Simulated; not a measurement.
# YCu, a composed functional: a self-consistent calculation at fixed positions

Program: an electronic-structure code (development build), plane waves with its own PAW datasets. The system is an isolated atom, molecule or cluster in a periodic box.

## Input

Lengths are in Å, energies in eV and positions fractional. Keys for the starting density, mixing and convergence are left out.

```yaml
crystal:
  lattice:
    - [12.284272, 0.0, 0.0]
    - [0.0, 8.908203, 0.0]
    - [0.0, 0.0, 8.697412]
  atoms:
    - { symbol: "Y", position: [0.344472344, 0.463019537, 0.485096765], spin: 0.2 }
    - { symbol: Cu, position: [0.655527656, 0.536980463, 0.514903235], spin: 1.0 }
kpoints:
  mp_grid: { grid: [1, 1, 1], shift: [0.0, 0.0, 0.0] }
magnetization:
  spin_polarized: true
scf:
  occupations: { method: fermi_dirac, width: 0.0595 }
hamiltonian:
  pseudopotentials: { kind: paw }
  xc:
    exchange: { pbe: { weight: 1.0, kappa: 1.043, mu: 0.2419 } }
    correlation: { pbe: { weight: 1.0, beta: 0.0579 } }
basis:
  ecutwfc: 420
```

## Result

- Free energy: -10502.0491 eV per cell, -5251.0246 eV per atom (its zero depends on the PAW datasets)
- Valence electrons: 30
- Spin: collinear, with every site's spin moment under 0.01 μB

Electrons near each atom are the smooth valence density's integral over a sphere (radii in Å: Y 1.40, Cu 1.40). The spheres may overlap, only waves up to 11 Å⁻¹ are summed, and the values aren't ionic charges.

| Atom | Electrons |
|---|---|
| Y 1 | 8.63 |
| Cu 2 | 17.97 |

Long-wave Fourier components of the smooth valence density, as its integral over the cell times exp(-iG·r), in electrons:

| h k l | d, Å | Re | Im |
|---|---|---|---|
| 1 0 0 | 12.284 | -16.3 | 7.23 |
| 0 1 0 | 8.908 | -27.3 | 2.06 |
| 0 0 1 | 8.697 | -27.8 | 0.84 |
| 1 1 0 | 7.212 | 9.75 | -8.49 |
| 1 -1 0 | 7.212 | 20.0 | -6.15 |
| 1 0 1 | 7.098 | 13.1 | -7.98 |
| 1 0 -1 | 7.098 | 17.3 | -7.03 |
| 0 1 1 | 6.223 | 25.0 | -2.96 |
| 0 1 -1 | 6.223 | 26.1 | -1.28 |
| 2 0 0 | 6.142 | -9.75 | -8.54 |
| 1 1 1 | 5.551 | -6.93 | 8.97 |
| 1 1 -1 | 5.551 | -11.4 | 8.36 |
| 1 -1 1 | 5.551 | -17.2 | 6.92 |
| 1 -1 -1 | 5.551 | -20.4 | 5.65 |

This state isn't known to be the ground state.
